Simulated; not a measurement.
# Ca10Zn6, PBE: a self-consistent calculation at fixed positions

Program: an electronic-structure code (development build), plane waves with its own PAW datasets. The cell is a known structure type with other elements put in, then strained and with its atoms displaced. It was generated, and needn't be a real material.

## Input

Lengths are in Å, energies in eV and positions fractional. Keys for the starting density, mixing and convergence are left out.

```yaml
crystal:
  lattice:
    - [-0.000723, 7.908262, -0.005014]
    - [7.653628, -0.000723, 0.000371]
    - [3.82612, 3.95827, -6.859895]
  atoms:
    - { symbol: Ca, position: [0.827815, 0.321576, 0.688147] }
    - { symbol: Ca, position: [0.324864, 0.496603, 0.698349] }
    - { symbol: Ca, position: [0.466128, 0.978415, 0.714459] }
    - { symbol: Ca, position: [0.979577, 0.810586, 0.699768] }
    - { symbol: Ca, position: [0.696304, 0.510336, 0.29235] }
    - { symbol: Ca, position: [0.183429, 0.692056, 0.301176] }
    - { symbol: Ca, position: [0.021513, 0.180764, 0.289185] }
    - { symbol: Ca, position: [0.513742, 0.009325, 0.300517] }
    - { symbol: Ca, position: [0.999982, 0.998128, 0.003387] }
    - { symbol: Ca, position: [0.513111, 0.498663, 0.005374] }
    - { symbol: Zn, position: [0.227389, 0.233603, 0.515858] }
    - { symbol: Zn, position: [0.764048, 0.739834, 0.494387] }
    - { symbol: Zn, position: [0.86962, 0.386334, 0.997383] }
    - { symbol: Zn, position: [0.373048, 0.121361, 0.005056] }
    - { symbol: Zn, position: [0.133256, 0.623069, 0.998225] }
    - { symbol: Zn, position: [0.653764, 0.886191, 0.987484] }
kpoints:
  mp_grid: { grid: [3, 3, 3], shift: [0.5, 0.0, 0.5] }
magnetization:
  spin_polarized: false
scf:
  occupations: { method: fermi_dirac }
  lower_state_search: "off"
hamiltonian:
  pseudopotentials: { kind: paw }
  xc: pbe
basis:
  ecutwfc: 420
```

## Result

- Free energy: -38085.0205 eV per cell, -2380.3138 eV per atom (its zero depends on the PAW datasets)
- Energy extrapolated to zero smearing: -38084.7833 eV per cell
- Valence electrons: 172
- k-points at the start of the run: 14
- Spin: not polarised

Electrons near each atom are the smooth valence density's integral over a sphere (radii in Å: Ca 1.40, Zn 1.40). The spheres may overlap, only waves up to 11 Å⁻¹ are summed, and the values aren't ionic charges.

| Atom | Electrons |
|---|---|
| Ca 1 | 8.48 |
| Ca 2 | 8.45 |
| Ca 3 | 8.45 |
| Ca 4 | 8.49 |
| Ca 5 | 8.46 |
| Ca 6 | 8.47 |
| Ca 7 | 8.47 |
| Ca 8 | 8.46 |
| Ca 9 | 8.50 |
| Ca 10 | 8.49 |
| Zn 11 | 11.12 |
| Zn 12 | 11.14 |
| Zn 13 | 11.26 |
| Zn 14 | 11.23 |
| Zn 15 | 11.24 |
| Zn 16 | 11.24 |

Long-wave Fourier components of the smooth valence density, as its integral over the cell times exp(-iG·r), in electrons:

| h k l | d, Å | Re | Im |
|---|---|---|---|
| 0 0 1 | 6.858 | 19.1 | 0.78 |
| 1 0 1 | 6.855 | -0.97 | 1.11 |
| 1 0 0 | 6.847 | 4.44 | 0.89 |
| 0 1 0 | 6.684 | 0.46 | 1.68 |
| 0 1 1 | 6.683 | 0.00 | -0.68 |
| 1 -1 0 | 5.500 | 0.20 | -3.65 |
| 1 1 1 | 5.499 | -0.15 | 2.63 |
| 1 -1 1 | 4.293 | -21.0 | 0.30 |
| 1 1 2 | 4.292 | -22.2 | -0.43 |
| 1 -1 -1 | 4.289 | -17.7 | 0.02 |
| 1 1 0 | 4.288 | -20.5 | -3.00 |
| 1 0 2 | 3.960 | -0.20 | 0.61 |
| 1 0 -1 | 3.956 | -3.17 | 1.80 |
| 2 0 1 | 3.954 | -0.13 | -0.48 |

This state isn't known to be the ground state.
